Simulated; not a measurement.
# HgLa, PBEsol with spin-orbit coupling: a self-consistent calculation at fixed positions

Program: an electronic-structure code (development build), plane waves with its own PAW datasets. The cell is a known structure type with other elements put in, at an estimated volume. It was generated, and needn't be a real material.

## Input

Lengths are in Å, energies in eV and positions fractional. Keys for the starting density, mixing and convergence are left out.

```yaml
crystal:
  lattice:
    - [3.735525, 0.0, 0.0]
    - [0.0, 3.735525, 0.0]
    - [0.0, 0.0, 3.735525]
  atoms:
    - { symbol: Hg, position: [0.0, 0.0, 0.0] }
    - { symbol: La, position: [0.5, 0.5, 0.5] }
kpoints:
  mp_grid: { grid: [5, 5, 5], shift: [0.5, 0.5, 0.5] }
magnetization:
  noncollinear: true
  spin_orbit: true
scf:
  occupations: { method: fermi_dirac }
hamiltonian:
  pseudopotentials: { kind: paw_fr }
  xc: pbesol
basis:
  ecutwfc: 420
```

## Result

- Free energy: -19875.4936 eV per cell, -9937.7468 eV per atom (its zero depends on the PAW datasets)
- Energy extrapolated to zero smearing: -19875.4393 eV per cell
- Valence electrons: 31
- k-points at the start of the run: 10
- Spin: spinor wavefunctions, with every site's spin moment under 0.01 μB

Electrons near each atom are the smooth valence density's integral over a sphere (radii in Å: Hg 1.40, La 1.40). The spheres may overlap, only waves up to 11 Å⁻¹ are summed, and the values aren't ionic charges.

| Atom | Electrons |
|---|---|
| Hg 1 | 18.74 |
| La 2 | 8.27 |

Long-wave Fourier components of the smooth valence density, as its integral over the cell times exp(-iG·r), in electrons:

| h k l | d, Å | Re | Im |
|---|---|---|---|
| 0 0 1 | 3.736 | 9.12 | 0.00 |
| 0 1 0 | 3.736 | 9.12 | 0.00 |
| 1 0 0 | 3.736 | 9.12 | 0.00 |
| 0 1 1 | 2.641 | 14.1 | 0.00 |
| 0 1 -1 | 2.641 | 14.1 | 0.00 |
| 1 0 1 | 2.641 | 14.1 | 0.00 |
| 1 0 -1 | 2.641 | 14.1 | 0.00 |
| 1 1 0 | 2.641 | 14.1 | 0.00 |
| 1 -1 0 | 2.641 | 14.1 | 0.00 |
| 1 1 1 | 2.157 | 6.67 | 0.00 |
| 1 1 -1 | 2.157 | 6.67 | 0.00 |
| 1 -1 1 | 2.157 | 6.67 | 0.00 |
| 1 -1 -1 | 2.157 | 6.67 | 0.00 |
| 0 0 2 | 1.868 | 7.90 | 0.00 |

This state isn't known to be the ground state.
